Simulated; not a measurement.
# O6Cd2Be2, PBE: a self-consistent calculation at fixed positions

Program: an electronic-structure code (development build), plane waves with its own PAW datasets. The cell is a known structure type with other elements put in, at an estimated volume. It was generated, and needn't be a real material.

## Input

Lengths are in Å, energies in eV and positions fractional. Keys for the starting density, mixing and convergence are left out.

```yaml
crystal:
  lattice:
    - [2.417841, 4.187823, 0.0]
    - [-2.417841, 4.187823, 0.0]
    - [0.0, -2.791879, 4.72048]
  atoms:
    - { symbol: O, position: [0.5621, 0.9638, 0.7149] }
    - { symbol: O, position: [0.189, 0.5621, 0.7149] }
    - { symbol: O, position: [0.9638, 0.189, 0.7149] }
    - { symbol: O, position: [0.4379, 0.0362, 0.2851] }
    - { symbol: O, position: [0.811, 0.4379, 0.2851] }
    - { symbol: O, position: [0.0362, 0.811, 0.2851] }
    - { symbol: Cd, position: [0.36694, 0.36694, 0.10082] }
    - { symbol: Cd, position: [0.63306, 0.63306, 0.89918] }
    - { symbol: Be, position: [0.15927, 0.15927, 0.47781] }
    - { symbol: Be, position: [0.84073, 0.84073, 0.52219] }
kpoints:
  mp_grid: { grid: [5, 5, 4], shift: [0.5, 0.5, 0.5] }
magnetization:
  spin_polarized: false
scf:
  occupations: { method: fermi_dirac }
  lower_state_search: "off"
hamiltonian:
  pseudopotentials: { kind: paw }
  xc: pbe
basis:
  ecutwfc: 420
```

## Result

- Free energy: -20091.9441 eV per cell, -2009.1944 eV per atom (its zero depends on the PAW datasets)
- Energy extrapolated to zero smearing: -20091.7690 eV per cell
- Valence electrons: 80
- k-points at the start of the run: 50
- Spin: not polarised

Electrons near each atom are the smooth valence density's integral over a sphere (radii in Å: O 0.95, Cd 1.40, Be 1.31). The spheres may overlap, only waves up to 11 Å⁻¹ are summed, and the values aren't ionic charges.

| Atom | Electrons |
|---|---|
| O 1 | 5.60 |
| O 2 | 5.60 |
| O 3 | 5.60 |
| O 4 | 5.60 |
| O 5 | 5.60 |
| O 6 | 5.60 |
| Cd 7 | 19.07 |
| Cd 8 | 19.07 |
| Be 9 | 3.40 |
| Be 10 | 3.40 |

Long-wave Fourier components of the smooth valence density, as its integral over the cell times exp(-iG·r), in electrons:

| h k l | d, Å | Re | Im |
|---|---|---|---|
| 0 0 1 | 4.721 | 17.6 | 0.00 |
| 1 0 0 | 4.016 | -15.6 | 0.00 |
| 0 1 0 | 4.016 | -15.6 | 0.00 |
| 1 1 -1 | 4.016 | -15.6 | 0.00 |
| 1 0 -1 | 3.605 | -7.57 | 0.00 |
| 0 1 -1 | 3.605 | -7.57 | 0.00 |
| 1 1 0 | 3.605 | -7.57 | 0.00 |
| 0 1 1 | 2.704 | -23.0 | 0.00 |
| 1 0 1 | 2.704 | -23.0 | 0.00 |
| 1 1 -2 | 2.704 | -23.0 | 0.00 |
| 1 -1 0 | 2.418 | 13.1 | 0.00 |
| 2 1 -1 | 2.418 | 13.1 | 0.00 |
| 1 2 -1 | 2.418 | 13.1 | 0.00 |
| 0 0 2 | 2.360 | -12.7 | 0.00 |

This state isn't known to be the ground state.
